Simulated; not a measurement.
# ErTm2NiBr5, a composed functional: a self-consistent calculation at fixed positions

Program: an electronic-structure code (development build), plane waves with its own PAW datasets. The cell is a known structure type with other elements put in, at an estimated volume. It was generated, and needn't be a real material.

## Input

Lengths are in Å, energies in eV and positions fractional. Keys for the starting density, mixing and convergence are left out.

```yaml
crystal:
  lattice:
    - [0.0, 7.047909, 0.0]
    - [4.620279, 0.0, 0.0]
    - [2.31014, 3.523954, -6.923522]
  atoms:
    - { symbol: Er, position: [0.0, 0.0, 0.0] }
    - { symbol: Tm, position: [0.7031, 0.2031, 0.5938] }
    - { symbol: Tm, position: [0.2969, 0.7969, 0.4062] }
    - { symbol: Ni, position: [0.5, 0.5, 0.0] }
    - { symbol: Br, position: [0.108, 0.352, 0.296] }
    - { symbol: Br, position: [0.596, 0.352, 0.296] }
    - { symbol: Br, position: [0.892, 0.648, 0.704] }
    - { symbol: Br, position: [0.404, 0.648, 0.704] }
    - { symbol: Br, position: [0.5, 0.0, 0.0] }
kpoints:
  mp_grid: { grid: [3, 4, 3], shift: [0.0, 0.5, 0.0] }
magnetization:
  spin_polarized: false
scf:
  occupations: { method: fermi_dirac }
  lower_state_search: "off"
hamiltonian:
  pseudopotentials: { kind: paw }
  xc: { exchange: rpw86, correlation: pbe }
basis:
  ecutwfc: 420
```

## Result

- Free energy: -58077.2820 eV per cell, -6453.0313 eV per atom (its zero depends on the PAW datasets)
- Energy extrapolated to zero smearing: -58076.6427 eV per cell
- Valence electrons: 121
- k-points at the start of the run: 12
- Spin: not polarised

Electrons near each atom are the smooth valence density's integral over a sphere (radii in Å: Er 1.40, Tm 1.40, Ni 1.38, Br 1.40). The spheres may overlap, only waves up to 11 Å⁻¹ are summed, and the values aren't ionic charges.

| Atom | Electrons |
|---|---|
| Er 1 | 19.91 |
| Tm 2 | 21.00 |
| Tm 3 | 21.00 |
| Ni 4 | 17.74 |
| Br 5 | 6.19 |
| Br 6 | 6.19 |
| Br 7 | 6.19 |
| Br 8 | 6.19 |
| Br 9 | 6.39 |

Long-wave Fourier components of the smooth valence density, as its integral over the cell times exp(-iG·r), in electrons:

| h k l | d, Å | Re | Im |
|---|---|---|---|
| 0 0 1 | 6.923 | 1.11 | 0.00 |
| 1 0 0 | 6.281 | -15.5 | 0.00 |
| 1 0 1 | 6.281 | -15.5 | 0.00 |
| 0 1 0 | 4.383 | 6.25 | 0.00 |
| 0 1 1 | 4.383 | 6.25 | 0.00 |
| 1 -1 0 | 3.864 | -7.51 | 0.00 |
| 1 1 1 | 3.864 | -7.51 | 0.00 |
| 1 0 -1 | 3.861 | 25.7 | 0.00 |
| 1 0 2 | 3.861 | 25.7 | 0.00 |
| 2 0 1 | 3.524 | 54.0 | 0.00 |
| 0 0 2 | 3.462 | 35.0 | 0.00 |
| 1 -1 1 | 3.374 | 54.5 | 0.00 |
| 1 1 0 | 3.374 | 54.5 | 0.00 |
| 1 1 2 | 3.374 | 54.5 | 0.00 |

This state isn't known to be the ground state.
